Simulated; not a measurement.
# Lu2Sc4, r2SCAN: a self-consistent calculation at fixed positions

Program: an electronic-structure code (development build), plane waves with its own PAW datasets. The cell is a known structure type with other elements put in, then strained and with its atoms displaced. It was generated, and needn't be a real material.

## Input

Lengths are in Å, energies in eV and positions fractional. Keys for the starting density, mixing and convergence are left out.

```yaml
crystal:
  lattice:
    - [-0.045256, 4.294307, 4.184282]
    - [4.135576, 0.119035, 4.019991]
    - [4.221491, 4.215932, 0.03312]
  atoms:
    - { symbol: Lu, position: [0.998122, 0.985471, 0.018197] }
    - { symbol: Lu, position: [0.243131, 0.266965, 0.233394] }
    - { symbol: Sc, position: [0.6281, 0.609698, 0.616815] }
    - { symbol: Sc, position: [0.127148, 0.615632, 0.646678] }
    - { symbol: Sc, position: [0.645608, 0.64467, 0.113126] }
    - { symbol: Sc, position: [0.627944, 0.125934, 0.618383] }
kpoints:
  mp_grid: { grid: [4, 4, 4], shift: [0.5, 0.0, 0.5] }
magnetization:
  spin_polarized: false
scf:
  occupations: { method: gaussian, width: 0.0184 }
  lower_state_search: "off"
hamiltonian:
  pseudopotentials: { kind: paw }
  xc: r2scan
basis:
  ecutwfc: 500
```

## Result

- Free energy: -38047.6746 eV per cell, -6341.2791 eV per atom (its zero depends on the PAW datasets)
- Energy extrapolated to zero smearing: -38047.6735 eV per cell
- Valence electrons: 94
- k-points at the start of the run: 32
- Spin: not polarised

Electrons near each atom are the smooth valence density's integral over a sphere (radii in Å: Lu 1.40, Sc 1.40). The spheres may overlap, only waves up to 11 Å⁻¹ are summed, and the values aren't ionic charges.

| Atom | Electrons |
|---|---|
| Lu 1 | 22.78 |
| Lu 2 | 22.79 |
| Sc 3 | 9.67 |
| Sc 4 | 9.66 |
| Sc 5 | 9.69 |
| Sc 6 | 9.69 |

Long-wave Fourier components of the smooth valence density, as its integral over the cell times exp(-iG·r), in electrons:

| h k l | d, Å | Re | Im |
|---|---|---|---|
| 1 0 0 | 4.915 | 10.9 | -7.79 |
| 1 1 1 | 4.843 | 5.79 | 11.1 |
| 0 0 1 | 4.790 | 11.8 | -10.6 |
| 0 1 0 | 4.660 | 6.44 | -7.20 |
| 0 1 1 | 4.199 | 0.67 | -0.29 |
| 1 0 1 | 4.192 | 2.22 | -5.14 |
| 1 1 0 | 4.081 | -1.62 | 3.58 |
| 2 1 1 | 2.997 | 34.0 | -0.46 |
| 1 1 2 | 2.983 | 33.8 | -1.14 |
| 1 0 -1 | 2.974 | 34.1 | 0.77 |
| 1 -1 0 | 2.951 | 33.7 | 0.93 |
| 1 2 1 | 2.881 | 33.3 | -3.13 |
| 0 1 -1 | 2.856 | 32.6 | 2.78 |
| 2 0 1 | 2.556 | 20.0 | 21.6 |

This state isn't known to be the ground state.
